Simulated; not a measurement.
# Cu2Al4, a composed functional: a self-consistent calculation at fixed positions

Program: an electronic-structure code (development build), plane waves with its own PAW datasets. The cell matches entry 9012196 of the Crystallography Open Database, at 1.045 times its volume per atom.

## Input

Lengths are in Å, energies in eV and positions fractional. Keys for the starting density, mixing and convergence are left out.

```yaml
crystal:
  lattice:
    - [0.0, 0.0, 4.949124]
    - [3.078361, -3.078361, 2.474562]
    - [3.078361, 3.078361, -2.474562]
  atoms:
    - { symbol: Cu, position: [0.25, 0.0, 0.0], spin: 1.0 }
    - { symbol: Cu, position: [0.75, 0.0, 0.0], spin: 1.0 }
    - { symbol: Al, position: [0.6581, 0.5, 0.8162] }
    - { symbol: Al, position: [0.1581, 0.1838, 0.5] }
    - { symbol: Al, position: [0.3419, 0.5, 0.1838] }
    - { symbol: Al, position: [0.8419, 0.8162, 0.5] }
kpoints:
  mp_grid: { grid: [3, 3, 3], shift: [0, 0, 0] }
magnetization:
  spin_polarized: true
scf:
  occupations: { method: cold, width: 0.256 }
hamiltonian:
  pseudopotentials: { kind: paw }
  xc: { preset: r2scan0, exx: 0.296 }
basis:
  ecutwfc: 500
```

## Result

The hybrid ran on the mesh above. Its free energy and density were then corrected to a 5×4×4 mesh, by adding the change that an r2SCAN run showed between the two meshes.

- Free energy: -15418.6634 eV per cell, -2569.7772 eV per atom (its zero depends on the PAW datasets)
- Valence electrons: 50
- k-points at the start of the run: 6
- Spin: collinear
- Total spin moment of the cell: about -0.4 μB

Electrons near each atom are the smooth valence density's integral over a sphere (radii in Å: Cu 1.40, Al 1.40). The spheres may overlap, only waves up to 11 Å⁻¹ are summed, and the values aren't ionic charges. The spin moments are the program's own, from other spheres that don't overlap.

| Atom | Electrons | Spin moment, μB |
|---|---|---|
| Cu 1 | 18.93 | -0.02 |
| Cu 2 | 18.93 | -0.02 |
| Al 3 | 2.02 | -0.03 |
| Al 4 | 2.02 | -0.03 |
| Al 5 | 2.02 | -0.03 |
| Al 6 | 2.02 | -0.03 |

Long-wave Fourier components of the smooth valence density, as its integral over the cell times exp(-iG·r), in electrons:

| h k l | d, Å | Re | Im |
|---|---|---|---|
| 0 0 1 | 4.354 | 31.6 | 0.00 |
| 0 1 0 | 4.354 | 31.6 | 0.00 |
| 0 1 1 | 3.078 | 28.8 | 0.00 |
| 0 1 -1 | 3.078 | 28.8 | 0.00 |
| 2 1 -1 | 2.475 | -26.1 | 0.00 |
| 1 0 1 | 2.406 | -0.09 | 0.00 |
| 1 0 -2 | 2.406 | 0.09 | 0.00 |
| 1 1 1 | 2.406 | 0.09 | 0.00 |
| 1 1 -2 | 2.406 | -0.09 | 0.00 |
| 1 2 0 | 2.406 | -0.09 | 0.00 |
| 1 2 -1 | 2.406 | 0.09 | 0.00 |
| 1 -1 0 | 2.406 | 0.09 | 0.00 |
| 1 -1 -1 | 2.406 | -0.09 | 0.00 |
| 0 0 2 | 2.177 | 24.2 | 0.00 |

This state isn't known to be the ground state.
